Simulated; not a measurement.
# EuAs, PBE +U: a self-consistent calculation at fixed positions

Program: an electronic-structure code (development build), plane waves with its own PAW datasets. The cell is a known structure type with other elements put in, at an estimated volume. It was generated, and needn't be a real material.

## Input

Lengths are in Å, energies in eV and positions fractional. Keys for the starting density, mixing and convergence are left out.

```yaml
crystal:
  lattice:
    - [0.0, 2.99877346, 2.99877346]
    - [2.99877346, 0.0, 2.99877346]
    - [2.99877346, 2.99877346, 0.0]
  atoms:
    - { symbol: Eu, position: [0.0, 0.0, 0.0], spin: 6.0 }
    - { symbol: As, position: [0.5, 0.5, 0.5] }
kpoints:
  mp_grid: { grid: [5, 5, 5], shift: [0.0, 0.0, 0.0] }
magnetization:
  spin_polarized: true
scf:
  occupations: { method: gaussian, width: 0.0415 }
hamiltonian:
  pseudopotentials: { kind: paw }
  xc: pbe
  hubbard:
    projectors: all-electron-ortho-atomic
    sites: [{ species: Eu, l: f, u_eff: 3.96 }]
basis:
  ecutwfc: 420
```

## Result

- Free energy: -13624.2429 eV per cell, -6812.1215 eV per atom (its zero depends on the PAW datasets)
- Energy extrapolated to zero smearing: -13624.2421 eV per cell
- Valence electrons: 32
- k-points at the start of the run: 63 (the crystal's symmetry wasn't imposed)
- Spin: collinear
- Total spin moment of the cell: about 6.7 μB

Electrons near each atom are the smooth valence density's integral over a sphere (radii in Å: Eu 1.40, As 1.40). The spheres may overlap, only waves up to 11 Å⁻¹ are summed, and the values aren't ionic charges. The spin moments are the program's own, from other spheres that don't overlap.

| Atom | Electrons | Spin moment, μB |
|---|---|---|
| Eu 1 | 14.85 | 6.66 |
| As 2 | 14.10 | -0.12 |

Eigenvalues of the Hubbard occupation matrices (spin up; spin down):

- Eu 1 4f: 0.94 0.94 0.94 0.98 0.98 0.98 1.00; 0.00 0.00 0.00 0.00 0.00 0.00 0.00

Long-wave Fourier components of the smooth valence density, as the integral over the cell of the density times exp(-iG·r), in electrons:

| h k l | d, Å | Re | Im |
|---|---|---|---|
| 0 1 0 | 3.463 | -0.12 | 0.00 |
| 1 0 0 | 3.463 | -0.12 | 0.00 |
| 0 0 1 | 3.463 | -0.12 | 0.00 |
| 1 1 1 | 3.463 | -0.12 | 0.00 |
| 0 1 1 | 2.999 | 19.8 | 0.00 |
| 1 0 1 | 2.999 | 19.8 | 0.00 |
| 1 1 0 | 2.999 | 19.8 | 0.00 |
| 1 -1 0 | 2.120 | 14.1 | 0.00 |
| 0 1 -1 | 2.120 | 14.1 | 0.00 |
| 1 0 -1 | 2.120 | 14.1 | 0.00 |
| 1 2 1 | 2.120 | 14.1 | 0.00 |
| 2 1 1 | 2.120 | 14.1 | 0.00 |
| 1 1 2 | 2.120 | 14.1 | 0.00 |
| 0 1 2 | 1.808 | -1.32 | 0.00 |

This state isn't known to be the ground state.
